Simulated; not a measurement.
# Nb4Se4I4, r2SCAN: a self-consistent calculation at fixed positions

Program: an electronic-structure code (development build), plane waves with its own PAW datasets. The cell is disordered. It was generated, and needn't be a real material.

## Input

Lengths are in Å, energies in eV and positions fractional. Keys for the starting density, mixing and convergence are left out.

```yaml
crystal:
  lattice:
    - [7.357697, -0.44498, -0.078575]
    - [0.183634, 7.236258, 0.007017]
    - [0.528835, -1.394989, 6.078888]
  atoms:
    - { symbol: Nb, position: [0.559331, 0.862761, 0.021566] }
    - { symbol: Nb, position: [0.282362, 0.615932, 0.370747] }
    - { symbol: Nb, position: [0.59089, 0.406718, 0.582707] }
    - { symbol: Nb, position: [0.741971, 0.363598, 0.056896] }
    - { symbol: Se, position: [0.950729, 0.593437, 0.685158] }
    - { symbol: Se, position: [0.043681, 0.954917, 0.651593] }
    - { symbol: Se, position: [0.224094, 0.096164, 0.033798] }
    - { symbol: Se, position: [0.038604, 0.777176, 0.093696] }
    - { symbol: I, position: [0.224288, 0.43621, 0.877552] }
    - { symbol: I, position: [0.745321, 0.766998, 0.418541] }
    - { symbol: I, position: [0.430978, 0.009162, 0.619149] }
    - { symbol: I, position: [0.967911, 0.223748, 0.398989] }
kpoints:
  mp_grid: { grid: [3, 3, 3], shift: [0.0, 0.0, 0.5] }
magnetization:
  spin_polarized: false
scf:
  occupations: { method: cold, width: 0.1237 }
  lower_state_search: "off"
hamiltonian:
  pseudopotentials: { kind: paw }
  xc: r2scan
basis:
  ecutwfc: 500
```

## Result

- Free energy: -70262.6701 eV per cell, -5855.2225 eV per atom (its zero depends on the PAW datasets)
- Energy extrapolated to zero smearing: -70262.6709 eV per cell
- Valence electrons: 184
- k-points at the start of the run: 14
- Spin: not polarised

Electrons near each atom are the smooth valence density's integral over a sphere (radii in Å: Nb 1.40, Se 1.40, I 1.40). The spheres may overlap, only waves up to 11 Å⁻¹ are summed, and the values aren't ionic charges.

| Atom | Electrons |
|---|---|
| Nb 1 | 10.81 |
| Nb 2 | 10.85 |
| Nb 3 | 10.92 |
| Nb 4 | 10.82 |
| Se 5 | 15.01 |
| Se 6 | 14.96 |
| Se 7 | 14.94 |
| Se 8 | 14.95 |
| I 9 | 15.07 |
| I 10 | 15.07 |
| I 11 | 15.09 |
| I 12 | 15.06 |

Long-wave Fourier components of the smooth valence density, as its integral over the cell times exp(-iG·r), in electrons:

| h k l | d, Å | Re | Im |
|---|---|---|---|
| 1 0 0 | 7.342 | 25.1 | -10.3 |
| 0 1 0 | 7.061 | 3.92 | 13.0 |
| 0 0 1 | 6.086 | -8.80 | 10.4 |
| 0 1 -1 | 5.204 | -4.43 | -2.89 |
| 1 -1 0 | 5.131 | 4.53 | -17.2 |
| 1 1 0 | 5.048 | -11.4 | -5.87 |
| 1 0 1 | 4.886 | 9.95 | -21.1 |
| 1 0 -1 | 4.508 | -10.3 | -18.9 |
| 1 -1 1 | 4.420 | 14.0 | -9.51 |
| 0 1 1 | 4.182 | 4.24 | -7.05 |
| 1 1 -1 | 4.090 | 2.28 | 17.5 |
| 1 1 1 | 3.709 | -14.0 | -9.38 |
| 2 0 0 | 3.671 | 9.01 | -10.3 |
| 1 -1 -1 | 3.563 | -20.1 | -2.58 |

This state isn't known to be the ground state.
